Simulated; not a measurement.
# Cu6P2S8, a composed functional: a self-consistent calculation at fixed positions

Program: an electronic-structure code (development build), plane waves with its own PAW datasets. The cell matches entry 8104123 of the Crystallography Open Database, at 0.994 times its volume per atom.

## Input

Lengths are in Å, energies in eV and positions fractional. Keys for the starting density, mixing and convergence are left out.

```yaml
crystal:
  lattice:
    - [7.26641413, 0.0, 0.0]
    - [0.0, 6.3253937, 0.0]
    - [0.0, 0.0, 6.0618481]
  atoms:
    - { symbol: Cu, position: [0.74561, 0.17836, 0.0873] }
    - { symbol: Cu, position: [0.75439, 0.82164, 0.5873] }
    - { symbol: Cu, position: [0.25439, 0.17836, 0.0873] }
    - { symbol: Cu, position: [0.24561, 0.82164, 0.5873] }
    - { symbol: P, position: [0.0, 0.32341, 0.5999] }
    - { symbol: P, position: [0.5, 0.67659, 0.0999] }
    - { symbol: Cu, position: [0.0, 0.64755, 0.09834] }
    - { symbol: Cu, position: [0.5, 0.35245, 0.59834] }
    - { symbol: S, position: [0.0, 0.31751, 0.2584] }
    - { symbol: S, position: [0.5, 0.68249, 0.7584] }
    - { symbol: S, position: [0.0, 0.6281, 0.7176] }
    - { symbol: S, position: [0.5, 0.3719, 0.2176] }
    - { symbol: S, position: [0.73302, 0.832, 0.2102] }
    - { symbol: S, position: [0.76698, 0.168, 0.7102] }
    - { symbol: S, position: [0.26698, 0.832, 0.2102] }
    - { symbol: S, position: [0.23302, 0.168, 0.7102] }
kpoints:
  mp_grid: { grid: [3, 3, 3], shift: [0.0, 0.0, 0.5] }
magnetization:
  spin_polarized: false
scf:
  occupations: { method: fermi_dirac }
  lower_state_search: "off"
hamiltonian:
  pseudopotentials: { kind: paw }
  xc: { exchange: { rpbe: 0.56, rpw86: 0.44 }, correlation: lda }
basis:
  ecutwfc: 420
```

## Result

- Free energy: -49012.0306 eV per cell, -3063.2519 eV per atom (its zero depends on the PAW datasets)
- Energy extrapolated to zero smearing: -49012.0304 eV per cell
- Valence electrons: 172
- k-points at the start of the run: 8
- Spin: not polarised

Electrons near each atom are the smooth valence density's integral over a sphere (radii in Å: Cu 1.40, P 1.39, S 1.32). The spheres may overlap, only waves up to 11 Å⁻¹ are summed, and the values aren't ionic charges.

| Atom | Electrons |
|---|---|
| Cu 1 | 18.76 |
| Cu 2 | 18.76 |
| Cu 3 | 18.76 |
| Cu 4 | 18.76 |
| P 5 | 5.51 |
| P 6 | 5.51 |
| Cu 7 | 18.65 |
| Cu 8 | 18.65 |
| S 9 | 5.68 |
| S 10 | 5.68 |
| S 11 | 5.67 |
| S 12 | 5.67 |
| S 13 | 5.65 |
| S 14 | 5.65 |
| S 15 | 5.65 |
| S 16 | 5.65 |

Long-wave Fourier components of the smooth valence density, as its integral over the cell times exp(-iG·r), in electrons:

| h k l | d, Å | Re | Im |
|---|---|---|---|
| 0 1 0 | 6.325 | 4.91 | 0.00 |
| 1 1 0 | 4.771 | 0.00 | 19.8 |
| 1 -1 0 | 4.771 | 0.00 | -19.8 |
| 1 0 1 | 4.655 | 18.2 | -13.3 |
| 1 0 -1 | 4.655 | 18.2 | 13.3 |
| 0 1 1 | 4.377 | -12.2 | -22.4 |
| 0 1 -1 | 4.377 | 12.2 | -22.4 |
| 1 1 1 | 3.749 | -13.4 | 9.04 |
| 1 1 -1 | 3.749 | -13.4 | -9.04 |
| 1 -1 1 | 3.749 | -13.4 | 9.04 |
| 1 -1 -1 | 3.749 | -13.4 | -9.04 |
| 2 0 0 | 3.633 | -26.6 | 0.00 |
| 0 2 0 | 3.163 | -57.6 | 0.00 |
| 2 1 0 | 3.151 | -57.3 | 0.00 |

This state isn't known to be the ground state.
